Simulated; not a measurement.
# Tm10Hg6, PBE: a self-consistent calculation at fixed positions

Program: an electronic-structure code (development build), plane waves with its own PAW datasets. The cell is a known structure type with other elements put in, then strained and with its atoms displaced. It was generated, and needn't be a real material.

## Input

Lengths are in Å, energies in eV and positions fractional. Keys for the starting density, mixing and convergence are left out.

```yaml
crystal:
  lattice:
    - [4.200183, 7.452581, 0.010609]
    - [-4.360472, 7.545124, 0.082237]
    - [-0.054275, 0.040619, 6.446134]
  atoms:
    - { symbol: Tm, position: [0.328533, 0.336466, 0.001259] }
    - { symbol: Tm, position: [0.665186, 0.656844, 0.512008] }
    - { symbol: Tm, position: [0.665634, 0.664132, 0.003901] }
    - { symbol: Tm, position: [0.334159, 0.331753, 0.49291] }
    - { symbol: Hg, position: [0.619792, 0.396747, 0.244808] }
    - { symbol: Hg, position: [0.618124, 0.986896, 0.75556] }
    - { symbol: Hg, position: [0.010881, 0.594436, 0.256792] }
    - { symbol: Hg, position: [0.385331, 0.603384, 0.735644] }
    - { symbol: Hg, position: [0.400514, 0.99556, 0.260611] }
    - { symbol: Hg, position: [0.006787, 0.402895, 0.734161] }
    - { symbol: Tm, position: [0.230826, 0.769994, 0.259203] }
    - { symbol: Tm, position: [0.248112, 0.999293, 0.74219] }
    - { symbol: Tm, position: [0.997488, 0.245052, 0.248695] }
    - { symbol: Tm, position: [0.751616, 0.245451, 0.754204] }
    - { symbol: Tm, position: [0.750119, 0.005751, 0.244591] }
    - { symbol: Tm, position: [0.010956, 0.760926, 0.74231] }
kpoints:
  mp_grid: { grid: [3, 3, 3], shift: [0.0, 0.5, 0.5] }
magnetization:
  spin_polarized: false
scf:
  occupations: { method: fermi_dirac }
  lower_state_search: "off"
hamiltonian:
  pseudopotentials: { kind: paw }
  xc: pbe
basis:
  ecutwfc: 420
```

## Result

- Free energy: -212000.4282 eV per cell, -13250.0268 eV per atom (its zero depends on the PAW datasets)
- Energy extrapolated to zero smearing: -211998.7161 eV per cell
- Valence electrons: 350
- k-points at the start of the run: 14
- Spin: not polarised

Electrons near each atom are the smooth valence density's integral over a sphere (radii in Å: Tm 1.40, Hg 1.40). The spheres may overlap, only waves up to 11 Å⁻¹ are summed, and the values aren't ionic charges.

| Atom | Electrons |
|---|---|
| Tm 1 | 20.97 |
| Tm 2 | 21.00 |
| Tm 3 | 20.98 |
| Tm 4 | 21.00 |
| Hg 5 | 18.78 |
| Hg 6 | 18.77 |
| Hg 7 | 18.79 |
| Hg 8 | 18.82 |
| Hg 9 | 18.79 |
| Hg 10 | 18.78 |
| Tm 11 | 20.87 |
| Tm 12 | 20.88 |
| Tm 13 | 20.92 |
| Tm 14 | 20.87 |
| Tm 15 | 20.88 |
| Tm 16 | 20.93 |

Long-wave Fourier components of the smooth valence density, as its integral over the cell times exp(-iG·r), in electrons:

| h k l | d, Å | Re | Im |
|---|---|---|---|
| 0 1 0 | 7.502 | -19.2 | 0.16 |
| 1 1 0 | 7.497 | -16.1 | -0.10 |
| 1 0 0 | 7.365 | -15.8 | -1.33 |
| 0 0 1 | 6.445 | -5.88 | -0.15 |
| 0 1 1 | 4.939 | -2.92 | -3.61 |
| 1 1 1 | 4.917 | -2.86 | 2.89 |
| 1 0 -1 | 4.870 | -2.43 | 6.68 |
| 1 1 -1 | 4.858 | 2.29 | 1.54 |
| 0 1 -1 | 4.840 | 6.70 | -1.66 |
| 1 0 1 | 4.831 | -0.49 | 4.41 |
| 1 2 0 | 4.357 | 1.60 | 4.20 |
| 1 -1 0 | 4.279 | -6.29 | -0.03 |
| 2 1 0 | 4.276 | 4.87 | 5.60 |
| 0 2 0 | 3.751 | -19.6 | 5.90 |

This state isn't known to be the ground state.
